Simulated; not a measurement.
# Se12Tl6Fe6, LDA +U: a self-consistent calculation at fixed positions

Program: an electronic-structure code (development build), plane waves with its own PAW datasets. The cell is a slab in vacuum. It was generated, and needn't be a real material.

## Input

Lengths are in Å, energies in eV and positions fractional. Keys for the starting density, mixing and convergence are left out.

```yaml
crystal:
  lattice:
    - [5.453246, 0.0, 0.0]
    - [-0.007888, -7.068618, 0.0]
    - [0.0, 0.0, 31.43076704]
  atoms:
    - { symbol: Se, position: [0.389442, 0.829015, 0.29767259] }
    - { symbol: Se, position: [0.891619, 0.225839, 0.46399956] }
    - { symbol: Se, position: [0.386071, 0.597646, 0.6272909] }
    - { symbol: Se, position: [0.398389, 0.354675, 0.27043565] }
    - { symbol: Se, position: [0.886116, 0.736274, 0.44136007] }
    - { symbol: Se, position: [0.387731, 0.132137, 0.61099733] }
    - { symbol: Tl, position: [0.891021, 0.586078, 0.34194] }
    - { symbol: Tl, position: [0.411884, 0.992232, 0.51087999] }
    - { symbol: Tl, position: [0.880149, 0.361444, 0.67945021] }
    - { symbol: Tl, position: [0.406357, 0.985122, 0.39443033] }
    - { symbol: Tl, position: [0.88939, 0.367426, 0.56128642] }
    - { symbol: Tl, position: [0.393835, 0.75662, 0.72956435] }
    - { symbol: Fe, position: [0.164429, 0.087255, 0.28455815] }
    - { symbol: Fe, position: [0.627018, 0.465257, 0.45163434] }
    - { symbol: Fe, position: [0.125077, 0.885667, 0.61913575] }
    - { symbol: Fe, position: [0.654044, 0.071018, 0.2849288] }
    - { symbol: Fe, position: [0.163895, 0.476394, 0.4503648] }
    - { symbol: Fe, position: [0.651397, 0.865054, 0.61971418] }
    - { symbol: Se, position: [0.880905, 0.127539, 0.34691073] }
    - { symbol: Se, position: [0.393397, 0.539285, 0.51137125] }
    - { symbol: Se, position: [0.895643, 0.934394, 0.68059033] }
    - { symbol: Se, position: [0.406679, 0.41881, 0.39119134] }
    - { symbol: Se, position: [0.890617, 0.823392, 0.56353584] }
    - { symbol: Se, position: [0.378689, 0.211316, 0.72545816] }
kpoints:
  mp_grid: { grid: [4, 3, 1], shift: [0.0, 0.5, 0.0] }
magnetization:
  spin_polarized: false
scf:
  occupations: { method: fermi_dirac }
  lower_state_search: "off"
hamiltonian:
  pseudopotentials: { kind: paw }
  xc: lda
  hubbard: { projectors: atomic, sites: [{ species: Fe, l: d, u_eff: 1.83 }] }
efield:
  axis: 3
  dipole_correction: true
  amplitude: 0.289
basis:
  ecutwfc: 420
```

## Result

- Free energy: -157986.3409 eV per cell, -6582.7642 eV per atom (its zero depends on the PAW datasets)
- Energy extrapolated to zero smearing: -157985.9302 eV per cell
- Valence electrons: 366
- k-points at the start of the run: 7
- Spin: not polarised

Electrons near each atom are the smooth valence density's integral over a sphere (radii in Å: Se 1.40, Tl 1.40, Fe 1.40). The spheres may overlap, only waves up to 11 Å⁻¹ are summed, and the values aren't ionic charges.

| Atom | Electrons |
|---|---|
| Se 1 | 15.07 |
| Se 2 | 15.03 |
| Se 3 | 14.87 |
| Se 4 | 14.88 |
| Se 5 | 14.92 |
| Se 6 | 14.98 |
| Tl 7 | 11.13 |
| Tl 8 | 11.13 |
| Tl 9 | 11.14 |
| Tl 10 | 11.16 |
| Tl 11 | 11.15 |
| Tl 12 | 11.12 |
| Fe 13 | 15.66 |
| Fe 14 | 16.04 |
| Fe 15 | 16.03 |
| Fe 16 | 15.62 |
| Fe 17 | 15.91 |
| Fe 18 | 15.94 |
| Se 19 | 14.92 |
| Se 20 | 15.00 |
| Se 21 | 14.97 |
| Se 22 | 15.04 |
| Se 23 | 15.15 |
| Se 24 | 14.70 |

Eigenvalues of the Hubbard occupation matrices (for one spin):

- Fe 13 3d: 0.64 0.65 0.73 0.76 0.87
- Fe 14 3d: 0.69 0.71 0.74 0.75 0.84
- Fe 15 3d: 0.69 0.72 0.74 0.75 0.82
- Fe 16 3d: 0.59 0.65 0.77 0.77 0.88
- Fe 17 3d: 0.69 0.70 0.73 0.75 0.83
- Fe 18 3d: 0.70 0.72 0.73 0.75 0.82

Long-wave Fourier components of the smooth valence density, as its integral over the cell times exp(-iG·r), in electrons:

| h k l | d, Å | Re | Im |
|---|---|---|---|
| 0 0 1 | 31.431 | -232 | -12.0 |
| 0 0 2 | 15.715 | -2.25 | -0.73 |
| 0 0 3 | 10.477 | 77.3 | 16.8 |
| 0 0 4 | 7.858 | -0.57 | 2.01 |
| 0 1 0 | 7.069 | 20.0 | -7.58 |
| 0 1 1 | 6.896 | -23.4 | 2.16 |
| 0 1 -1 | 6.896 | 37.5 | -13.1 |
| 0 1 2 | 6.447 | -19.9 | -10.2 |
| 0 1 -2 | 6.447 | -81.9 | 46.4 |
| 0 0 5 | 6.286 | -36.1 | -47.8 |
| 0 1 3 | 5.860 | 38.4 | 50.0 |
| 0 1 -3 | 5.860 | 67.7 | -47.4 |
| 1 0 0 | 5.453 | -26.1 | -15.2 |
| 1 0 1 | 5.373 | 4.07 | 3.25 |

This state isn't known to be the ground state.
